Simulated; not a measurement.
# AuRh2P2O8, r2SCAN: a self-consistent calculation at fixed positions

Program: an electronic-structure code (development build), plane waves with its own PAW datasets. The cell is a known structure type with other elements put in, then strained and with its atoms displaced. It was generated, and needn't be a real material.

## Input

Lengths are in Å, energies in eV and positions fractional. Keys for the starting density, mixing and convergence are left out.

```yaml
crystal:
  lattice:
    - [4.800936, -0.001744, 0.010182]
    - [-2.401978, 4.158882, -0.004377]
    - [-2.384743, 1.388186, 7.619231]
  atoms:
    - { symbol: Au, position: [0.011149, 0.020756, 0.001142] }
    - { symbol: Rh, position: [0.168544, 0.831579, 0.514129] }
    - { symbol: Rh, position: [0.823155, 0.165482, 0.489149] }
    - { symbol: P, position: [0.576347, 0.428495, 0.724113] }
    - { symbol: P, position: [0.424113, 0.577529, 0.277036] }
    - { symbol: O, position: [0.65636, 0.357927, 0.919405] }
    - { symbol: O, position: [0.366112, 0.642401, 0.083175] }
    - { symbol: O, position: [0.568993, 0.137366, 0.66503] }
    - { symbol: O, position: [0.84876, 0.752386, 0.661965] }
    - { symbol: O, position: [0.243158, 0.435326, 0.660291] }
    - { symbol: O, position: [0.429712, 0.843914, 0.344789] }
    - { symbol: O, position: [0.146616, 0.238745, 0.349535] }
    - { symbol: O, position: [0.746954, 0.548862, 0.341689] }
kpoints:
  mp_grid: { grid: [5, 5, 3], shift: [0.5, 0.0, 0.5] }
magnetization:
  spin_polarized: false
scf:
  occupations: { method: fermi_dirac }
  lower_state_search: "off"
hamiltonian:
  pseudopotentials: { kind: paw }
  xc: r2scan
basis:
  ecutwfc: 500
```

## Result

- Free energy: -32055.5507 eV per cell, -2465.8116 eV per atom (its zero depends on the PAW datasets)
- Energy extrapolated to zero smearing: -32055.4688 eV per cell
- Valence electrons: 111
- k-points at the start of the run: 38
- Spin: not polarised

Electrons near each atom are the smooth valence density's integral over a sphere (radii in Å: Au 1.40, Rh 1.40, P 1.39, O 0.95). The spheres may overlap, only waves up to 11 Å⁻¹ are summed, and the values aren't ionic charges.

| Atom | Electrons |
|---|---|
| Au 1 | 17.43 |
| Rh 2 | 16.57 |
| Rh 3 | 16.62 |
| P 4 | 9.90 |
| P 5 | 9.94 |
| O 6 | 5.87 |
| O 7 | 5.88 |
| O 8 | 5.91 |
| O 9 | 6.00 |
| O 10 | 5.95 |
| O 11 | 5.99 |
| O 12 | 5.94 |
| O 13 | 5.95 |

Long-wave Fourier components of the smooth valence density, as its integral over the cell times exp(-iG·r), in electrons:

| h k l | d, Å | Re | Im |
|---|---|---|---|
| 0 0 1 | 7.624 | -23.4 | 0.58 |
| 1 0 0 | 4.092 | 12.5 | -0.17 |
| 0 1 0 | 4.091 | 13.1 | -1.75 |
| 1 -1 -1 | 4.090 | 12.4 | 1.32 |
| 1 -1 0 | 3.913 | 3.88 | 1.13 |
| 0 1 1 | 3.908 | 3.84 | -1.45 |
| 1 0 -1 | 3.902 | 5.33 | -1.13 |
| 0 0 2 | 3.812 | 27.1 | -0.16 |
| 1 0 1 | 3.368 | -6.69 | -0.05 |
| 0 1 -1 | 3.362 | -6.98 | -2.07 |
| 1 -1 -2 | 3.358 | -6.53 | 1.31 |
| 1 -1 1 | 3.083 | 28.8 | 0.10 |
| 0 1 2 | 3.077 | 30.8 | -2.32 |
| 1 0 -2 | 3.070 | 29.8 | -0.65 |

This state isn't known to be the ground state.
